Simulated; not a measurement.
# P2O7Cu2, PBE: a self-consistent calculation at fixed positions

Program: an electronic-structure code (development build), plane waves with its own PAW datasets. The cell is a slab in vacuum. It was generated, and needn't be a real material.

## Input

Lengths are in Å, energies in eV and positions fractional. Keys for the starting density, mixing and convergence are left out.

```yaml
crystal:
  lattice:
    - [5.41645, 0.0, 0.0]
    - [-0.92512, -5.358868, 0.0]
    - [0.0, 0.0, 21.43403736]
  atoms:
    - { symbol: P, position: [0.214255, 0.210992, 0.40672355] }
    - { symbol: P, position: [0.988898, 0.996526, 0.57362791] }
    - { symbol: O, position: [0.210182, 0.220159, 0.59327645] }
    - { symbol: O, position: [0.101019, 0.407324, 0.44499013] }
    - { symbol: O, position: [0.794078, 0.106562, 0.53785367] }
    - { symbol: O, position: [0.103037, 0.802205, 0.53589384] }
    - { symbol: O, position: [0.403704, 0.101358, 0.44420823] }
    - { symbol: O, position: [0.537252, 0.541706, 0.54885275] }
    - { symbol: O, position: [0.659316, 0.666449, 0.43338405] }
    - { symbol: Cu, position: [0.782872, 0.417299, 0.49052354] }
    - { symbol: Cu, position: [0.412101, 0.796063, 0.49185833] }
kpoints:
  mp_grid: { grid: [4, 4, 1], shift: [0.0, 0.0, 0.0] }
magnetization:
  spin_polarized: false
scf:
  occupations: { method: fermi_dirac }
hamiltonian:
  pseudopotentials: { kind: paw }
  xc: pbe
basis:
  ecutwfc: 420
efield:
  axis: 3
  dipole_correction: true
  amplitude: 0.21
```

## Result

- Free energy: -18723.6277 eV per cell, -1702.1480 eV per atom (its zero depends on the PAW datasets)
- Energy extrapolated to zero smearing: -18723.5091 eV per cell
- Valence electrons: 90
- k-points at the start of the run: 10
- Spin: not polarised

Electrons near each atom are the smooth valence density's integral over a sphere (radii in Å: P 1.39, O 0.95, Cu 1.40). The spheres may overlap, only waves up to 11 Å⁻¹ are summed, and the values aren't ionic charges.

| Atom | Electrons |
|---|---|
| P 1 | 6.84 |
| P 2 | 7.93 |
| O 3 | 5.59 |
| O 4 | 5.80 |
| O 5 | 5.85 |
| O 6 | 5.82 |
| O 7 | 5.86 |
| O 8 | 5.32 |
| O 9 | 5.36 |
| Cu 10 | 18.57 |
| Cu 11 | 18.65 |

Long-wave Fourier components of the smooth valence density, as its integral over the cell times exp(-iG·r), in electrons:

| h k l | d, Å | Re | Im |
|---|---|---|---|
| 0 0 1 | 21.434 | -85.0 | -1.28 |
| 0 0 2 | 10.717 | 71.6 | 2.52 |
| 0 0 3 | 7.145 | -53.8 | -3.78 |
| 0 1 0 | 5.359 | -7.00 | 0.84 |
| 0 0 4 | 5.359 | 35.9 | 5.07 |
| 1 0 0 | 5.338 | -8.16 | 0.73 |
| 0 1 1 | 5.199 | 7.91 | 0.87 |
| 0 1 -1 | 5.199 | 6.71 | -5.31 |
| 1 0 1 | 5.179 | 8.97 | 1.15 |
| 1 0 -1 | 5.179 | 7.97 | -5.27 |
| 0 1 2 | 4.793 | -8.88 | 0.10 |
| 0 1 -2 | 4.793 | -7.17 | 11.3 |
| 1 0 2 | 4.778 | -9.91 | -0.33 |
| 1 0 -2 | 4.778 | -8.48 | 11.1 |

This state isn't known to be the ground state.
